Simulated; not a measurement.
# TiTl2F6, RPBE: a self-consistent calculation at fixed positions

Program: an electronic-structure code (development build), plane waves with its own PAW datasets. The cell is a known structure type with other elements put in, then strained and with its atoms displaced. It was generated, and needn't be a real material.

## Input

Lengths are in Å, energies in eV and positions fractional. Keys for the starting density, mixing and convergence are left out.

```yaml
crystal:
  lattice:
    - [5.884278, -0.153152, -0.221647]
    - [-3.074773, 5.038814, 0.098218]
    - [-0.178516, -0.011724, 4.893239]
  atoms:
    - { symbol: Ti, position: [0.997802, 0.977456, 0.990044] }
    - { symbol: Tl, position: [0.651947, 0.339154, 0.291725] }
    - { symbol: Tl, position: [0.343279, 0.6656, 0.692714] }
    - { symbol: F, position: [0.131144, 0.832556, 0.202758] }
    - { symbol: F, position: [0.114203, 0.266183, 0.196852] }
    - { symbol: F, position: [0.714581, 0.838395, 0.189463] }
    - { symbol: F, position: [0.857636, 0.12506, 0.794913] }
    - { symbol: F, position: [0.298458, 0.143517, 0.800266] }
    - { symbol: F, position: [0.838253, 0.695438, 0.78987] }
kpoints:
  mp_grid: { grid: [4, 4, 4], shift: [0.5, 0.5, 0.5] }
magnetization:
  spin_polarized: false
scf:
  occupations: { method: fermi_dirac }
  lower_state_search: "off"
hamiltonian:
  pseudopotentials: { kind: paw }
  xc: rpbe
basis:
  ecutwfc: 420
```

## Result

- Free energy: -30290.8504 eV per cell, -3365.6500 eV per atom (its zero depends on the PAW datasets)
- Energy extrapolated to zero smearing: -30290.8504 eV per cell
- Valence electrons: 80
- k-points at the start of the run: 32
- Spin: not polarised

Electrons near each atom are the smooth valence density's integral over a sphere (radii in Å: Ti 1.40, Tl 1.40, F 0.96). The spheres may overlap, only waves up to 11 Å⁻¹ are summed, and the values aren't ionic charges.

| Atom | Electrons |
|---|---|
| Ti 1 | 14.63 |
| Tl 2 | 11.11 |
| Tl 3 | 11.11 |
| F 4 | 6.81 |
| F 5 | 6.79 |
| F 6 | 6.80 |
| F 7 | 6.82 |
| F 8 | 6.77 |
| F 9 | 6.83 |

Long-wave Fourier components of the smooth valence density, as its integral over the cell times exp(-iG·r), in electrons:

| h k l | d, Å | Re | Im |
|---|---|---|---|
| 1 -1 0 | 5.170 | 14.7 | -1.75 |
| 0 1 0 | 4.957 | 11.5 | 2.55 |
| 1 0 0 | 4.935 | 11.6 | 1.63 |
| 0 0 1 | 4.883 | 15.1 | 0.58 |
| 1 -1 -1 | 3.664 | 21.8 | -2.05 |
| 1 0 -1 | 3.592 | 7.94 | 2.29 |
| 0 1 -1 | 3.492 | 19.9 | -0.59 |
| 0 1 1 | 3.465 | 7.96 | 1.92 |
| 1 -1 1 | 3.446 | 6.57 | -0.34 |
| 1 0 1 | 3.361 | 19.5 | -0.02 |
| 1 -2 0 | 2.947 | 11.6 | 0.21 |
| 2 -1 0 | 2.933 | 11.7 | 3.71 |
| 1 1 0 | 2.816 | 11.1 | 0.19 |
| 2 -1 -1 | 2.601 | -1.79 | 0.29 |

This state isn't known to be the ground state.
